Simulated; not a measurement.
# GdO2Rb, PBE: a self-consistent calculation at fixed positions

Program: an electronic-structure code (development build), plane waves with its own PAW datasets. The cell is a slab in vacuum. It was generated, and needn't be a real material.

## Input

Lengths are in Å, energies in eV and positions fractional. Keys for the starting density, mixing and convergence are left out.

```yaml
crystal:
  lattice:
    - [3.512087, 0.0, 0.0]
    - [1.511336, 6.586608, 0.0]
    - [0.0, 0.0, 15.336012]
  atoms:
    - { symbol: Gd, position: [0.259459, 0.472988, 0.088159] }
    - { symbol: O, position: [0.753487, 0.634548, 0.023363] }
    - { symbol: O, position: [0.913888, 0.284794, 0.135896] }
    - { symbol: Rb, position: [0.613602, 0.905662, 0.181953] }
kpoints:
  mp_grid: { grid: [5, 3, 1], shift: [0.0, 0.5, 0.0] }
magnetization:
  spin_polarized: false
scf:
  occupations: { method: fermi_dirac }
  lower_state_search: "off"
hamiltonian:
  pseudopotentials: { kind: paw }
  xc: pbe
basis:
  ecutwfc: 420
```

## Result

- Free energy: -13729.2230 eV per cell, -3432.3058 eV per atom (its zero depends on the PAW datasets)
- Energy extrapolated to zero smearing: -13728.8384 eV per cell
- Valence electrons: 39
- k-points at the start of the run: 8
- Spin: not polarised

Electrons near each atom are the smooth valence density's integral over a sphere (radii in Å: Gd 1.40, O 0.95, Rb 1.40). The spheres may overlap, only waves up to 11 Å⁻¹ are summed, and the values aren't ionic charges.

| Atom | Electrons |
|---|---|
| Gd 1 | 16.07 |
| O 2 | 5.53 |
| O 3 | 5.58 |
| Rb 4 | 7.45 |

Long-wave Fourier components of the smooth valence density, as the integral over the cell of the density times exp(-iG·r), in electrons:

| h k l | d, Å | Re | Im |
|---|---|---|---|
| 0 0 1 | 15.336 | 28.4 | -22.3 |
| 0 0 2 | 7.668 | 7.06 | -27.8 |
| 0 1 0 | 6.587 | -14.5 | 0.12 |
| 0 1 1 | 6.052 | -16.5 | 4.27 |
| 0 1 -1 | 6.052 | -13.4 | -3.98 |
| 0 0 3 | 5.112 | -7.31 | -17.9 |
| 0 1 2 | 4.996 | -16.9 | 12.4 |
| 0 1 -2 | 4.996 | -9.36 | -9.24 |
| 0 1 3 | 4.038 | -9.68 | 21.4 |
| 0 1 -3 | 4.038 | -1.30 | -10.9 |
| 0 0 4 | 3.834 | -9.06 | -6.11 |
| 1 0 0 | 3.423 | 0.07 | -0.81 |
| 1 1 0 | 3.361 | -8.13 | 4.03 |
| 1 0 1 | 3.341 | 0.34 | -1.44 |

This state isn't known to be the ground state. Spin polarisation was switched off, and a magnetic state may lie much lower.
